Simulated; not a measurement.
# CdY, a composed functional: a self-consistent calculation at fixed positions

Program: an electronic-structure code (development build), plane waves with its own PAW datasets. The cell is a known structure type with other elements put in, at an estimated volume, with no exact symmetry. It was generated, and needn't be a real material.

## Input

Lengths are in Å, energies in eV and positions fractional. Keys for the starting density, mixing and convergence are left out.

```yaml
crystal:
  lattice:
    - [3.76557815, 0.0248793, -0.02213451]
    - [0.0248793, 3.78179872, -0.00120224]
    - [-0.02213451, -0.00120224, 3.7740566]
  atoms:
    - { symbol: Cd, position: [0.06633, 0.027193, 3.3e-05] }
    - { symbol: "Y", position: [0.471583, 0.526286, 0.480509] }
kpoints:
  mp_grid: { grid: [5, 5, 5], shift: [0.5, 0.0, 0.0] }
magnetization:
  spin_polarized: false
scf:
  occupations: { method: fermi_dirac }
  lower_state_search: "off"
hamiltonian:
  pseudopotentials: { kind: paw }
  xc:
    exchange: { pbe: { weight: 1.0, kappa: 0.483, mu: 0.1499 } }
    correlation: lyp
basis:
  ecutwfc: 420
```

## Result

- Free energy: -11989.3780 eV per cell, -5994.6890 eV per atom (its zero depends on the PAW datasets)
- Energy extrapolated to zero smearing: -11989.3431 eV per cell
- Valence electrons: 31
- k-points at the start of the run: 63
- Spin: not polarised

Electrons near each atom are the smooth valence density's integral over a sphere (radii in Å: Cd 1.40, Y 1.40). The spheres may overlap, only waves up to 11 Å⁻¹ are summed, and the values aren't ionic charges.

| Atom | Electrons |
|---|---|
| Cd 1 | 18.86 |
| Y 2 | 8.83 |

Long-wave Fourier components of the smooth valence density, as the integral over the cell of the density times exp(-iG·r), in electrons:

| h k l | d, Å | Re | Im |
|---|---|---|---|
| 0 1 0 | 3.782 | 8.72 | -1.54 |
| 0 0 1 | 3.774 | 8.90 | -0.81 |
| 1 0 0 | 3.765 | 7.63 | -7.43 |
| 1 1 0 | 2.686 | 14.8 | -6.81 |
| 1 0 -1 | 2.681 | 15.8 | -4.75 |
| 0 1 -1 | 2.672 | 16.5 | -3.36 |
| 0 1 1 | 2.671 | 16.6 | -2.29 |
| 1 -1 0 | 2.651 | 16.1 | -1.49 |
| 1 0 1 | 2.650 | 15.4 | -3.65 |
| 1 1 -1 | 2.197 | 5.05 | -5.27 |
| 1 1 1 | 2.179 | 5.02 | -6.06 |
| 1 -1 -1 | 2.177 | 6.47 | -3.20 |
| 1 -1 1 | 2.161 | 6.69 | -3.95 |
| 0 2 0 | 1.891 | 10.4 | -3.68 |

This state isn't known to be the ground state.
